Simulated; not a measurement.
# K3InF6, HSE06: a self-consistent calculation at fixed positions

Program: an electronic-structure code (development build), plane waves with its own PAW datasets. The cell is a known structure type with other elements put in, at an estimated volume. It was generated, and needn't be a real material.

## Input

Lengths are in Å, energies in eV and positions fractional. Keys for the starting density, mixing and convergence are left out.

```yaml
crystal:
  lattice:
    - [0.0, 4.44615, 4.44615]
    - [4.44615, 0.0, 4.44615]
    - [4.44615, 4.44615, 0.0]
  atoms:
    - { symbol: K, position: [0.25, 0.25, 0.25] }
    - { symbol: K, position: [0.75, 0.75, 0.75] }
    - { symbol: K, position: [0.0, 0.0, 0.0] }
    - { symbol: In, position: [0.5, 0.5, 0.5] }
    - { symbol: F, position: [0.7098, 0.2902, 0.2902] }
    - { symbol: F, position: [0.2902, 0.7098, 0.2902] }
    - { symbol: F, position: [0.2902, 0.7098, 0.7098] }
    - { symbol: F, position: [0.7098, 0.2902, 0.7098] }
    - { symbol: F, position: [0.2902, 0.2902, 0.7098] }
    - { symbol: F, position: [0.7098, 0.7098, 0.2902] }
kpoints:
  mp_grid: { grid: [2, 2, 2], shift: [0, 0, 0] }
magnetization:
  spin_polarized: false
scf:
  occupations: { method: fermi_dirac }
hamiltonian:
  pseudopotentials: { kind: paw }
  xc: hse06
basis:
  ecutwfc: 420
```

## Result

The hybrid ran on the mesh above. Its free energy and density were then corrected to a 4×4×4 mesh, by adding the change that a PBE run showed between the two meshes.

- Free energy: -15074.3324 eV per cell, -1507.4332 eV per atom (its zero depends on the PAW datasets)
- Valence electrons: 82
- k-points at the start of the run: 3
- Spin: not polarised

Electrons near each atom are the smooth valence density's integral over a sphere (radii in Å: K 1.40, In 1.40, F 0.96). The spheres may overlap, only waves up to 11 Å⁻¹ are summed, and the values aren't ionic charges.

| Atom | Electrons |
|---|---|
| K 1 | 7.78 |
| K 2 | 7.78 |
| K 3 | 7.89 |
| In 4 | 13.44 |
| F 5 | 6.84 |
| F 6 | 6.84 |
| F 7 | 6.84 |
| F 8 | 6.84 |
| F 9 | 6.84 |
| F 10 | 6.84 |

Long-wave Fourier components of the smooth valence density, as the integral over the cell of the density times exp(-iG·r), in electrons:

| h k l | d, Å | Re | Im |
|---|---|---|---|
| 0 0 1 | 5.134 | -13.1 | 0.00 |
| 0 1 0 | 5.134 | -13.1 | 0.00 |
| 1 0 0 | 5.134 | -13.1 | 0.00 |
| 1 1 1 | 5.134 | -13.1 | 0.00 |
| 0 1 1 | 4.446 | 17.7 | 0.00 |
| 1 0 1 | 4.446 | 17.7 | 0.00 |
| 1 1 0 | 4.446 | 17.7 | 0.00 |
| 0 1 -1 | 3.144 | 15.0 | 0.00 |
| 1 0 -1 | 3.144 | 15.0 | 0.00 |
| 1 1 2 | 3.144 | 15.0 | 0.00 |
| 1 -1 0 | 3.144 | 15.0 | 0.00 |
| 1 2 1 | 3.144 | 15.0 | 0.00 |
| 2 1 1 | 3.144 | 15.0 | 0.00 |
| 0 1 2 | 2.681 | -0.35 | 0.00 |

This state isn't known to be the ground state.
